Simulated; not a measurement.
# SiLiGe, a composed functional: a self-consistent calculation at fixed positions

Program: an electronic-structure code (development build), plane waves with its own PAW datasets. The cell is a known structure type with other elements put in, then strained and with its atoms displaced. It was generated, and needn't be a real material.

## Input

Lengths are in Å, energies in eV and positions fractional. Keys for the starting density, mixing and convergence are left out.

```yaml
crystal:
  lattice:
    - [-0.044946, 3.076019, 3.050024]
    - [3.09189, -0.093073, 3.098152]
    - [2.996134, 3.02839, 0.002683]
  atoms:
    - { symbol: Si, position: [0.496672, 0.575928, 0.451926] }
    - { symbol: Li, position: [0.048514, 0.996394, 0.981968] }
    - { symbol: Ge, position: [0.274328, 0.230964, 0.223219] }
kpoints:
  mp_grid: { grid: [3, 3, 3], shift: [0, 0, 0] }
magnetization:
  spin_polarized: false
scf:
  occupations: { method: gaussian, width: 0.0653 }
hamiltonian:
  pseudopotentials: { kind: paw }
  xc:
    exchange: hjs_pbesol
    correlation: pbesol
    exx: { coeff: 0.175, omega: 0.185 }
basis:
  ecutwfc: 420
```

## Result

The hybrid ran on the mesh above. Its free energy and density were then corrected to a 5×5×5 mesh, by adding the change that a PBEsol run showed between the two meshes.

- Free energy: -5090.0498 eV per cell, -1696.6833 eV per atom (its zero depends on the PAW datasets)
- Valence electrons: 21
- k-points at the start of the run: 14
- Spin: not polarised

Electrons near each atom are the smooth valence density's integral over a sphere (radii in Å: Si 1.40, Li 1.40, Ge 1.40). The spheres may overlap, only waves up to 11 Å⁻¹ are summed, and the values aren't ionic charges.

| Atom | Electrons |
|---|---|
| Si 1 | 3.06 |
| Li 2 | 2.74 |
| Ge 3 | 12.95 |

Long-wave Fourier components of the smooth valence density, as its integral over the cell times exp(-iG·r), in electrons:

| h k l | d, Å | Re | Im |
|---|---|---|---|
| 0 1 0 | 3.646 | 1.91 | -9.77 |
| 1 0 0 | 3.571 | -1.27 | -11.1 |
| 1 1 1 | 3.503 | -0.97 | 10.3 |
| 0 0 1 | 3.498 | 2.29 | -10.6 |
| 1 0 1 | 3.096 | -6.98 | -0.16 |
| 1 1 0 | 3.072 | -7.06 | -0.68 |
| 0 1 1 | 3.064 | -6.51 | -2.72 |
| 1 -1 0 | 2.229 | 9.28 | -2.54 |
| 0 1 -1 | 2.196 | 9.48 | -0.64 |
| 1 2 1 | 2.187 | 9.17 | 1.64 |
| 2 1 1 | 2.166 | 9.23 | -0.86 |
| 1 0 -1 | 2.152 | 8.82 | -3.09 |
| 1 1 2 | 2.130 | 8.89 | 2.20 |
| 1 -1 1 | 1.898 | 0.74 | -7.19 |

This state isn't known to be the ground state.
